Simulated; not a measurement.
# Ga2Ti5, PBE: a self-consistent calculation at fixed positions

Program: an electronic-structure code (development build), plane waves with its own PAW datasets. The cell is a crystal's, with a point defect. It was generated, and needn't be a real material.

## Input

Lengths are in Å, energies in eV and positions fractional. Keys for the starting density, mixing and convergence are left out.

```yaml
crystal:
  lattice:
    - [5.799664, -0.027718, 0.043517]
    - [-2.923836, 4.981273, -0.047243]
    - [0.035127, -0.023753, 4.610962]
  atoms:
    - { symbol: Ga, position: [0.342163, 0.682855, 0.233811] }
    - { symbol: Ga, position: [0.670298, 0.341723, 0.752076] }
    - { symbol: Ti, position: [0.826723, 0.659933, 0.259531] }
    - { symbol: Ti, position: [0.353633, 0.187237, 0.230303] }
    - { symbol: Ti, position: [0.165324, 0.336512, 0.74923] }
    - { symbol: Ti, position: [0.829038, 0.161995, 0.254848] }
    - { symbol: Ti, position: [0.661815, 0.838413, 0.752648] }
kpoints:
  mp_grid: { grid: [4, 4, 4], shift: [0.0, 0.0, 0.0] }
magnetization:
  spin_polarized: false
scf:
  occupations: { method: fermi_dirac }
  lower_state_search: "off"
hamiltonian:
  pseudopotentials: { kind: paw }
  xc: pbe
basis:
  ecutwfc: 420
```

## Result

- Free energy: -20064.8099 eV per cell, -2866.4014 eV per atom (its zero depends on the PAW datasets)
- Energy extrapolated to zero smearing: -20064.6416 eV per cell
- Valence electrons: 86
- k-points at the start of the run: 36
- Spin: not polarised

Electrons near each atom are the smooth valence density's integral over a sphere (radii in Å: Ga 1.40, Ti 1.40). The spheres may overlap, only waves up to 11 Å⁻¹ are summed, and the values aren't ionic charges.

| Atom | Electrons |
|---|---|
| Ga 1 | 12.15 |
| Ga 2 | 12.18 |
| Ti 3 | 10.81 |
| Ti 4 | 10.83 |
| Ti 5 | 10.81 |
| Ti 6 | 10.96 |
| Ti 7 | 10.84 |

Long-wave Fourier components of the smooth valence density, as its integral over the cell times exp(-iG·r), in electrons:

| h k l | d, Å | Re | Im |
|---|---|---|---|
| 1 -1 0 | 5.029 | 2.59 | 8.52 |
| 1 0 0 | 4.988 | -8.41 | 9.87 |
| 0 1 0 | 4.967 | -6.90 | -8.35 |
| 0 0 1 | 4.610 | 1.69 | -9.33 |
| 1 -1 1 | 3.430 | -4.44 | 4.11 |
| 1 0 1 | 3.399 | -10.3 | -4.14 |
| 0 1 -1 | 3.396 | -9.44 | 3.97 |
| 1 0 -1 | 3.372 | 7.01 | 0.13 |
| 1 -1 -1 | 3.368 | 3.99 | -3.74 |
| 0 1 1 | 3.362 | 9.64 | -4.30 |
| 2 -1 0 | 2.900 | 10.8 | 0.68 |
| 1 -2 0 | 2.887 | 10.5 | 3.91 |
| 1 1 0 | 2.864 | -2.90 | -0.38 |
| 2 -2 0 | 2.514 | -24.4 | -6.33 |

This state isn't known to be the ground state.
